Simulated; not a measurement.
# MnNbF6, a composed functional: a self-consistent calculation at fixed positions

Program: an electronic-structure code (development build), plane waves with its own PAW datasets. The cell is strained, with displaced atoms. It was generated, and needn't be a real material.

## Input

Lengths are in Å, energies in eV and positions fractional. Keys for the starting density, mixing and convergence are left out.

```yaml
crystal:
  lattice:
    - [5.501236, 0.005584, 0.003834]
    - [-2.745782, 4.755046, -0.002298]
    - [0.000194, -3.172281, 4.894527]
  atoms:
    - { symbol: Mn, position: [0.508953, 0.011533, 0.500555] }
    - { symbol: Nb, position: [0.011584, 0.010019, 0.99915] }
    - { symbol: F, position: [0.346594, 0.483539, 0.24216] }
    - { symbol: F, position: [0.734211, 0.096506, 0.23315] }
    - { symbol: F, position: [0.130219, 0.911558, 0.245618] }
    - { symbol: F, position: [0.654608, 0.499884, 0.746607] }
    - { symbol: F, position: [0.232582, 0.889095, 0.764169] }
    - { symbol: F, position: [0.861592, 0.105695, 0.746409] }
kpoints:
  mp_grid: { grid: [4, 5, 4], shift: [0.0, 0.5, 0.0] }
magnetization:
  spin_polarized: false
scf:
  occupations: { method: fermi_dirac }
  lower_state_search: "off"
hamiltonian:
  pseudopotentials: { kind: paw }
  xc: { exchange: { slater: 0.65, pbe: 0.35 }, correlation: pbe }
basis:
  ecutwfc: 420
```

## Result

- Free energy: -13052.7053 eV per cell, -1631.5882 eV per atom (its zero depends on the PAW datasets)
- Energy extrapolated to zero smearing: -13052.5215 eV per cell
- Valence electrons: 70
- k-points at the start of the run: 42
- Spin: not polarised

Electrons near each atom are the smooth valence density's integral over a sphere (radii in Å: Mn 1.40, Nb 1.40, F 0.96). The spheres may overlap, only waves up to 11 Å⁻¹ are summed, and the values aren't ionic charges.

| Atom | Electrons |
|---|---|
| Mn 1 | 14.17 |
| Nb 2 | 11.58 |
| F 3 | 6.67 |
| F 4 | 6.65 |
| F 5 | 6.67 |
| F 6 | 6.66 |
| F 7 | 6.68 |
| F 8 | 6.66 |

Long-wave Fourier components of the smooth valence density, as the integral over the cell of the density times exp(-iG·r), in electrons:

| h k l | d, Å | Re | Im |
|---|---|---|---|
| 0 0 1 | 4.894 | -1.67 | 0.12 |
| 1 0 0 | 4.535 | -1.94 | 0.35 |
| 0 1 -1 | 4.526 | -1.34 | 1.18 |
| 1 -1 0 | 4.525 | -1.68 | -1.04 |
| 1 0 -1 | 3.996 | 27.1 | -2.84 |
| 1 -1 1 | 3.995 | 26.8 | -0.74 |
| 0 1 0 | 3.992 | 27.6 | -2.16 |
| 1 0 1 | 2.910 | 10.2 | -0.56 |
| 0 1 -2 | 2.906 | 11.3 | -0.60 |
| 1 -1 -1 | 2.905 | 9.65 | 0.96 |
| 2 -1 0 | 2.751 | 3.99 | -3.20 |
| 1 1 -1 | 2.750 | 1.94 | -3.42 |
| 1 -2 1 | 2.745 | 0.65 | 0.35 |
| 1 -1 2 | 2.500 | -3.49 | 0.20 |

This state isn't known to be the ground state. Spin polarisation was switched off, and a magnetic state may lie much lower.
